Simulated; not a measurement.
# SmSi2N2, PBE: a self-consistent calculation at fixed positions

Program: an electronic-structure code (development build), plane waves with its own PAW datasets. The cell is a known structure type with other elements put in, then strained and with its atoms displaced. It was generated, and needn't be a real material.

## Input

Lengths are in Å, energies in eV and positions fractional. Keys for the starting density, mixing and convergence are left out.

```yaml
crystal:
  lattice:
    - [-0.047698, 4.058602, -0.075357]
    - [3.937956, -0.047698, -0.07902]
    - [2.03544, 2.091575, -4.779472]
  atoms:
    - { symbol: Sm, position: [0.03702, 0.007009, 0.954766] }
    - { symbol: Si, position: [0.40728, 0.391518, 0.25131] }
    - { symbol: Si, position: [0.689834, 0.591051, 0.784512] }
    - { symbol: "N", position: [0.745221, 0.256763, 0.485465] }
    - { symbol: "N", position: [0.287745, 0.80591, 0.434636] }
kpoints:
  mp_grid: { grid: [5, 5, 4], shift: [0.0, 0.0, 0.5] }
magnetization:
  spin_polarized: false
scf:
  occupations: { method: fermi_dirac }
  lower_state_search: "off"
hamiltonian:
  pseudopotentials: { kind: paw }
  xc: pbe
basis:
  ecutwfc: 420
```

## Result

- Free energy: -10277.2982 eV per cell, -2055.4596 eV per atom (its zero depends on the PAW datasets)
- Energy extrapolated to zero smearing: -10276.9401 eV per cell
- Valence electrons: 34
- k-points at the start of the run: 50
- Spin: not polarised

Electrons near each atom are the smooth valence density's integral over a sphere (radii in Å: Sm 1.40, Si 1.40, N 1.02). The spheres may overlap, only waves up to 11 Å⁻¹ are summed, and the values aren't ionic charges.

| Atom | Electrons |
|---|---|
| Sm 1 | 13.76 |
| Si 2 | 3.48 |
| Si 3 | 3.39 |
| N 4 | 4.49 |
| N 5 | 4.57 |

Long-wave Fourier components of the smooth valence density, as its integral over the cell times exp(-iG·r), in electrons:

| h k l | d, Å | Re | Im |
|---|---|---|---|
| 0 0 1 | 4.697 | 3.92 | 1.26 |
| 1 0 1 | 3.775 | 7.60 | 1.70 |
| 0 1 1 | 3.682 | 7.76 | 2.51 |
| 1 0 0 | 3.674 | 6.95 | -1.56 |
| 0 1 0 | 3.579 | 8.59 | -0.74 |
| 1 -1 0 | 2.860 | 3.20 | -2.77 |
| 1 1 1 | 2.789 | 3.20 | -0.20 |
| 1 0 2 | 2.525 | 7.93 | 2.68 |
| 0 1 2 | 2.499 | 5.73 | 3.20 |
| 1 1 2 | 2.458 | 12.2 | 2.96 |
| 1 -1 -1 | 2.446 | 11.4 | -3.97 |
| 1 -1 1 | 2.440 | 12.3 | 2.24 |
| 1 0 -1 | 2.435 | 7.93 | -3.93 |
| 0 1 -1 | 2.404 | 5.00 | -1.40 |

This state isn't known to be the ground state.
